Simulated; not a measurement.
# Lu2Si2Al, a composed functional: a self-consistent calculation at fixed positions

Program: an electronic-structure code (development build), plane waves with its own PAW datasets. The cell is a slab in vacuum. It was generated, and needn't be a real material.

## Input

Lengths are in Å, energies in eV and positions fractional. Keys for the starting density, mixing and convergence are left out.

```yaml
crystal:
  lattice:
    - [5.429933, 0.0, 0.0]
    - [1.068158, -5.415526, 0.0]
    - [0.0, 0.0, 19.44235408]
  atoms:
    - { symbol: Lu, position: [0.589623, 0.84065, 0.47863447] }
    - { symbol: Lu, position: [0.159776, 0.403103, 0.48357166] }
    - { symbol: Si, position: [0.05992, 0.950182, 0.53071884] }
    - { symbol: Si, position: [0.68246, 0.31677, 0.43718986] }
    - { symbol: Al, position: [0.702009, 0.315096, 0.56281014] }
kpoints:
  mp_grid: { grid: [4, 4, 1], shift: [0.5, 0.0, 0.0] }
magnetization:
  spin_polarized: false
scf:
  occupations: { method: fermi_dirac, width: 0.0412 }
  lower_state_search: "off"
hamiltonian:
  pseudopotentials: { kind: paw }
  xc:
    exchange: { pbe: { weight: 1.0, kappa: 1.049, mu: 0.1763 } }
    correlation: pbe
efield:
  axis: 3
  dipole_correction: true
  amplitude: -0.191
basis:
  ecutwfc: 420
```

## Result

- Free energy: -31142.1422 eV per cell, -6228.4284 eV per atom (its zero depends on the PAW datasets)
- Energy extrapolated to zero smearing: -31142.1190 eV per cell
- Valence electrons: 61
- k-points at the start of the run: 8
- Spin: not polarised

Electrons near each atom are the smooth valence density's integral over a sphere (radii in Å: Lu 1.40, Si 1.40, Al 1.40). The spheres may overlap, only waves up to 11 Å⁻¹ are summed, and the values aren't ionic charges.

| Atom | Electrons |
|---|---|
| Lu 1 | 22.77 |
| Lu 2 | 22.80 |
| Si 3 | 3.12 |
| Si 4 | 3.24 |
| Al 5 | 1.96 |

Long-wave Fourier components of the smooth valence density, as its integral over the cell times exp(-iG·r), in electrons:

| h k l | d, Å | Re | Im |
|---|---|---|---|
| 0 0 1 | 19.442 | -59.1 | -5.43 |
| 0 0 2 | 9.721 | 53.9 | 10.5 |
| 0 0 3 | 6.481 | -46.8 | -14.9 |
| 0 1 0 | 5.415 | -5.32 | 2.41 |
| 1 0 0 | 5.327 | -5.76 | -3.42 |
| 0 1 1 | 5.217 | 5.77 | -1.77 |
| 0 1 -1 | 5.217 | 4.63 | -3.58 |
| 1 0 1 | 5.138 | 5.77 | 5.70 |
| 1 0 -1 | 5.138 | 5.33 | 1.86 |
| 0 0 4 | 4.861 | 39.4 | 18.4 |
| 0 1 2 | 4.731 | -6.11 | 1.64 |
| 0 1 -2 | 4.731 | -3.68 | 4.98 |
| 1 0 2 | 4.672 | -5.28 | -8.25 |
| 1 0 -2 | 4.672 | -4.66 | -1.06 |

This state isn't known to be the ground state.
